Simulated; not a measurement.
# I4Au8Hg2, PBE: a self-consistent calculation at fixed positions

Program: an electronic-structure code (development build), plane waves with its own PAW datasets. The cell is a slab in vacuum. It was generated, and needn't be a real material.

## Input

Lengths are in Å, energies in eV and positions fractional. Keys for the starting density, mixing and convergence are left out.

```yaml
crystal:
  lattice:
    - [6.967378, 0.0, 0.0]
    - [-3.632045, -9.046352, 0.0]
    - [0.0, 0.0, 15.398659]
  atoms:
    - { symbol: I, position: [0.338944, 0.519008, 0.292499] }
    - { symbol: I, position: [0.69538, 0.473919, 0.053602] }
    - { symbol: Au, position: [0.232222, 0.201623, 0.186531] }
    - { symbol: Au, position: [0.70782, 0.77902, 0.405812] }
    - { symbol: Au, position: [0.242699, 0.205196, 0.403784] }
    - { symbol: Au, position: [0.769025, 0.805663, 0.182519] }
    - { symbol: Au, position: [0.262854, 0.841668, 0.285969] }
    - { symbol: Au, position: [0.726494, 0.146051, 0.049745] }
    - { symbol: I, position: [0.233034, 0.902015, 0.04837] }
    - { symbol: I, position: [0.777562, 0.077769, 0.296057] }
    - { symbol: Hg, position: [0.084185, 0.278477, 0.068815] }
    - { symbol: Hg, position: [0.881881, 0.715665, 0.300293] }
    - { symbol: Au, position: [0.172488, 0.551261, 0.050505] }
    - { symbol: Au, position: [0.796276, 0.442585, 0.289755] }
kpoints:
  mp_grid: { grid: [3, 2, 1], shift: [0.0, 0.0, 0.0] }
magnetization:
  spin_polarized: false
scf:
  occupations: { method: fermi_dirac }
  lower_state_search: "off"
hamiltonian:
  pseudopotentials: { kind: paw }
  xc: pbe
basis:
  ecutwfc: 420
```

## Result

- Free energy: -162857.7179 eV per cell, -11632.6941 eV per atom (its zero depends on the PAW datasets)
- Energy extrapolated to zero smearing: -162857.5466 eV per cell
- Valence electrons: 260
- k-points at the start of the run: 4
- Spin: not polarised

Electrons near each atom are the smooth valence density's integral over a sphere (radii in Å: I 1.40, Au 1.40, Hg 1.40). The spheres may overlap, only waves up to 11 Å⁻¹ are summed, and the values aren't ionic charges.

| Atom | Electrons |
|---|---|
| I 1 | 14.89 |
| I 2 | 14.92 |
| Au 3 | 17.77 |
| Au 4 | 17.92 |
| Au 5 | 17.53 |
| Au 6 | 17.84 |
| Au 7 | 17.67 |
| Au 8 | 17.78 |
| I 9 | 14.93 |
| I 10 | 14.91 |
| Hg 11 | 18.96 |
| Hg 12 | 19.30 |
| Au 13 | 17.67 |
| Au 14 | 17.67 |

Long-wave Fourier components of the smooth valence density, as its integral over the cell times exp(-iG·r), in electrons:

| h k l | d, Å | Re | Im |
|---|---|---|---|
| 0 0 1 | 15.399 | 44.9 | -172 |
| 0 1 0 | 9.046 | -5.26 | 1.19 |
| 0 1 1 | 7.800 | 1.77 | -22.4 |
| 0 1 -1 | 7.800 | -21.4 | -26.0 |
| 0 0 2 | 7.699 | -18.3 | -2.87 |
| 1 -1 0 | 6.537 | 24.8 | 3.50 |
| 1 0 0 | 6.466 | 29.0 | 4.86 |
| 1 -1 1 | 6.017 | -36.5 | -18.8 |
| 1 -1 -1 | 6.017 | -32.1 | 34.0 |
| 1 0 1 | 5.962 | 25.2 | -30.1 |
| 1 0 -1 | 5.962 | 7.94 | 7.78 |
| 0 1 2 | 5.863 | -26.9 | -26.9 |
| 0 1 -2 | 5.863 | 22.4 | -29.4 |
| 0 0 3 | 5.133 | 71.1 | -32.8 |

This state isn't known to be the ground state.
